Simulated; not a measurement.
# Co2Cu4O6, PBE: a self-consistent calculation at fixed positions

Program: an electronic-structure code (development build), plane waves with its own PAW datasets. The cell is strained, with displaced atoms. It was generated, and needn't be a real material.

## Input

Lengths are in Å, energies in eV and positions fractional. Keys for the starting density, mixing and convergence are left out.

```yaml
crystal:
  lattice:
    - [9.602483, -0.095892, -0.041309]
    - [-0.040566, 4.124971, 0.006867]
    - [-0.014041, 0.005518, 3.269885]
  atoms:
    - { symbol: Co, position: [0.26163, 0.250027, 0.313253] }
    - { symbol: Co, position: [0.741275, 0.705639, 0.682794] }
    - { symbol: Cu, position: [0.105826, 0.742911, 0.823368] }
    - { symbol: Cu, position: [0.423698, 0.781724, 0.752401] }
    - { symbol: Cu, position: [0.58247, 0.268807, 0.155514] }
    - { symbol: Cu, position: [0.916547, 0.154756, 0.177221] }
    - { symbol: O, position: [0.255768, 0.747631, 0.450865] }
    - { symbol: O, position: [0.740735, 0.229429, 0.553834] }
    - { symbol: O, position: [0.102003, 0.219026, 0.849571] }
    - { symbol: O, position: [0.374345, 0.212847, 0.837962] }
    - { symbol: O, position: [0.603009, 0.711606, 0.200638] }
    - { symbol: O, position: [0.882664, 0.745988, 0.098102] }
kpoints:
  mp_grid: { grid: [2, 5, 6], shift: [0.5, 0.0, 0.0] }
magnetization:
  spin_polarized: false
scf:
  occupations: { method: fermi_dirac }
  lower_state_search: "off"
hamiltonian:
  pseudopotentials: { kind: paw }
  xc: pbe
basis:
  ecutwfc: 420
```

## Result

- Free energy: -40146.7752 eV per cell, -3345.5646 eV per atom (its zero depends on the PAW datasets)
- Energy extrapolated to zero smearing: -40146.6003 eV per cell
- Valence electrons: 146
- k-points at the start of the run: 30
- Spin: not polarised

Electrons near each atom are the smooth valence density's integral over a sphere (radii in Å: Co 1.39, Cu 1.40, O 0.95). The spheres may overlap, only waves up to 11 Å⁻¹ are summed, and the values aren't ionic charges.

| Atom | Electrons |
|---|---|
| Co 1 | 16.76 |
| Co 2 | 16.73 |
| Cu 3 | 18.72 |
| Cu 4 | 18.86 |
| Cu 5 | 18.78 |
| Cu 6 | 18.94 |
| O 7 | 5.63 |
| O 8 | 5.56 |
| O 9 | 5.56 |
| O 10 | 5.63 |
| O 11 | 5.61 |
| O 12 | 5.64 |

Long-wave Fourier components of the smooth valence density, as the integral over the cell of the density times exp(-iG·r), in electrons:

| h k l | d, Å | Re | Im |
|---|---|---|---|
| 1 0 0 | 9.601 | -4.30 | -1.68 |
| 2 0 0 | 4.800 | -5.92 | -1.76 |
| 0 1 0 | 4.124 | 7.23 | 2.16 |
| 1 -1 0 | 3.817 | 5.45 | -3.48 |
| 1 1 0 | 3.763 | 8.57 | -2.00 |
| 0 0 1 | 3.270 | 13.2 | 3.16 |
| 3 0 0 | 3.200 | -1.55 | 1.76 |
| 2 -1 0 | 3.159 | 5.12 | 14.2 |
| 1 0 -1 | 3.103 | -4.13 | 4.55 |
| 2 1 0 | 3.098 | 10.3 | 12.2 |
| 1 0 1 | 3.087 | 17.2 | 1.41 |
| 2 0 -1 | 2.713 | 24.0 | -3.60 |
| 2 0 1 | 2.692 | 29.7 | -6.64 |
| 0 1 1 | 2.566 | -48.4 | -9.94 |

This state isn't known to be the ground state. Spin polarisation was switched off, and a magnetic state may lie much lower.
